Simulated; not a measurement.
# Zn8Cr2Fe2, r2SCAN: a self-consistent calculation at fixed positions

Program: an electronic-structure code (development build), plane waves with its own PAW datasets. The cell is a known structure type with other elements put in, then strained and with its atoms displaced. It was generated, and needn't be a real material.

## Input

Lengths are in Å, energies in eV and positions fractional. Keys for the starting density, mixing and convergence are left out.

```yaml
crystal:
  lattice:
    - [5.224323, 3.139442, 0.000273]
    - [5.286712, -3.241815, 0.004232]
    - [0.177859, 0.00145, -5.180403]
  atoms:
    - { symbol: Zn, position: [0.097415, 0.101261, 0.270733] }
    - { symbol: Zn, position: [0.920839, 0.844869, 0.815906] }
    - { symbol: Cr, position: [0.270278, 0.229603, 0.488951] }
    - { symbol: Cr, position: [0.740571, 0.761809, 0.520037] }
    - { symbol: Zn, position: [0.412484, 0.895607, 0.712969] }
    - { symbol: Zn, position: [0.079413, 0.644235, 0.31614] }
    - { symbol: Zn, position: [0.60259, 0.116559, 0.308114] }
    - { symbol: Zn, position: [0.908763, 0.409228, 0.716846] }
    - { symbol: Zn, position: [0.438106, 0.423932, 0.720402] }
    - { symbol: Zn, position: [0.580792, 0.600243, 0.228249] }
    - { symbol: Fe, position: [0.783255, 0.195781, 0.926372] }
    - { symbol: Fe, position: [0.246514, 0.767231, 0.958295] }
kpoints:
  mp_grid: { grid: [4, 3, 4], shift: [0.0, 0.0, 0.5] }
magnetization:
  spin_polarized: false
scf:
  occupations: { method: fermi_dirac }
  lower_state_search: "off"
hamiltonian:
  pseudopotentials: { kind: paw }
  xc: r2scan
basis:
  ecutwfc: 500
```

## Result

- Free energy: -42321.0069 eV per cell, -3526.7506 eV per atom (its zero depends on the PAW datasets)
- Energy extrapolated to zero smearing: -42320.7549 eV per cell
- Valence electrons: 156
- k-points at the start of the run: 24
- Spin: not polarised

Electrons near each atom are the smooth valence density's integral over a sphere (radii in Å: Zn 1.40, Cr 1.40, Fe 1.40). The spheres may overlap, only waves up to 11 Å⁻¹ are summed, and the values aren't ionic charges.

| Atom | Electrons |
|---|---|
| Zn 1 | 11.77 |
| Zn 2 | 12.46 |
| Cr 3 | 14.47 |
| Cr 4 | 14.51 |
| Zn 5 | 12.45 |
| Zn 6 | 11.66 |
| Zn 7 | 11.92 |
| Zn 8 | 11.96 |
| Zn 9 | 11.66 |
| Zn 10 | 11.39 |
| Fe 11 | 16.32 |
| Fe 12 | 16.65 |

Long-wave Fourier components of the smooth valence density, as its integral over the cell times exp(-iG·r), in electrons:

| h k l | d, Å | Re | Im |
|---|---|---|---|
| 0 1 0 | 5.501 | 6.21 | 6.65 |
| 1 0 0 | 5.406 | 0.62 | 1.35 |
| 1 1 0 | 5.252 | 7.65 | 1.06 |
| 0 0 1 | 5.181 | -7.83 | 10.9 |
| 0 1 1 | 3.803 | 1.79 | 3.13 |
| 1 0 1 | 3.776 | 2.18 | 2.66 |
| 1 1 1 | 3.752 | 48.0 | 3.93 |
| 0 1 -1 | 3.740 | 7.04 | 8.62 |
| 1 0 -1 | 3.706 | 11.8 | 2.19 |
| 1 1 -1 | 3.627 | 46.1 | -4.88 |
| 1 -1 0 | 3.190 | -3.01 | -3.37 |
| 1 2 0 | 3.095 | -4.16 | -0.27 |
| 2 1 0 | 3.044 | -7.15 | 0.27 |
| 0 2 0 | 2.751 | -25.7 | -7.51 |

This state isn't known to be the ground state.
